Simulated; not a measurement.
# S2PtRb2, PBEsol: a self-consistent calculation at fixed positions

Program: an electronic-structure code (development build), plane waves with its own PAW datasets. The cell is strained, with displaced atoms. It was generated, and needn't be a real material.

## Input

Lengths are in Å, energies in eV and positions fractional. Keys for the starting density, mixing and convergence are left out.

```yaml
crystal:
  lattice:
    - [0.017988, -0.073228, 3.647354]
    - [4.883221, -3.593103, 1.921796]
    - [4.88248, 3.616328, -1.87302]
  atoms:
    - { symbol: S, position: [0.690582, 0.803247, 0.187734] }
    - { symbol: S, position: [0.373442, 0.154269, 0.806483] }
    - { symbol: Pt, position: [0.989362, 0.975712, 0.983062] }
    - { symbol: Rb, position: [0.460025, 0.709493, 0.695341] }
    - { symbol: Rb, position: [0.495959, 0.332703, 0.315184] }
kpoints:
  mp_grid: { grid: [6, 3, 3], shift: [0.5, 0.0, 0.5] }
magnetization:
  spin_polarized: false
scf:
  occupations: { method: fermi_dirac }
  lower_state_search: "off"
hamiltonian:
  pseudopotentials: { kind: paw }
  xc: pbesol
basis:
  ecutwfc: 420
```

## Result

- Free energy: -20590.7266 eV per cell, -4118.1453 eV per atom (its zero depends on the PAW datasets)
- Energy extrapolated to zero smearing: -20590.7262 eV per cell
- Valence electrons: 48
- k-points at the start of the run: 27
- Spin: not polarised

Electrons near each atom are the smooth valence density's integral over a sphere (radii in Å: S 1.32, Pt 1.40, Rb 1.40). The spheres may overlap, only waves up to 11 Å⁻¹ are summed, and the values aren't ionic charges.

| Atom | Electrons |
|---|---|
| S 1 | 5.63 |
| S 2 | 5.94 |
| Pt 3 | 17.67 |
| Rb 4 | 7.51 |
| Rb 5 | 7.47 |

Long-wave Fourier components of the smooth valence density, as the integral over the cell of the density times exp(-iG·r), in electrons:

| h k l | d, Å | Re | Im |
|---|---|---|---|
| 0 0 1 | 5.773 | 13.9 | 1.91 |
| 0 1 0 | 5.745 | 14.5 | 3.65 |
| 0 1 1 | 4.883 | 13.9 | 6.66 |
| 0 1 -1 | 3.566 | 17.8 | -0.96 |
| 1 1 0 | 3.426 | 9.98 | 3.15 |
| 1 0 -1 | 3.404 | 8.31 | 1.36 |
| 1 1 -1 | 3.301 | 0.96 | 1.09 |
| 1 0 0 | 3.193 | -0.40 | 0.14 |
| 0 1 2 | 2.967 | 18.5 | 2.58 |
| 0 2 1 | 2.955 | 19.3 | 2.79 |
| 0 0 2 | 2.887 | 0.78 | 2.46 |
| 0 2 0 | 2.873 | 1.64 | 3.78 |
| 1 2 0 | 2.743 | 12.4 | 2.96 |
| 1 0 -2 | 2.726 | 14.9 | -0.14 |

This state isn't known to be the ground state.
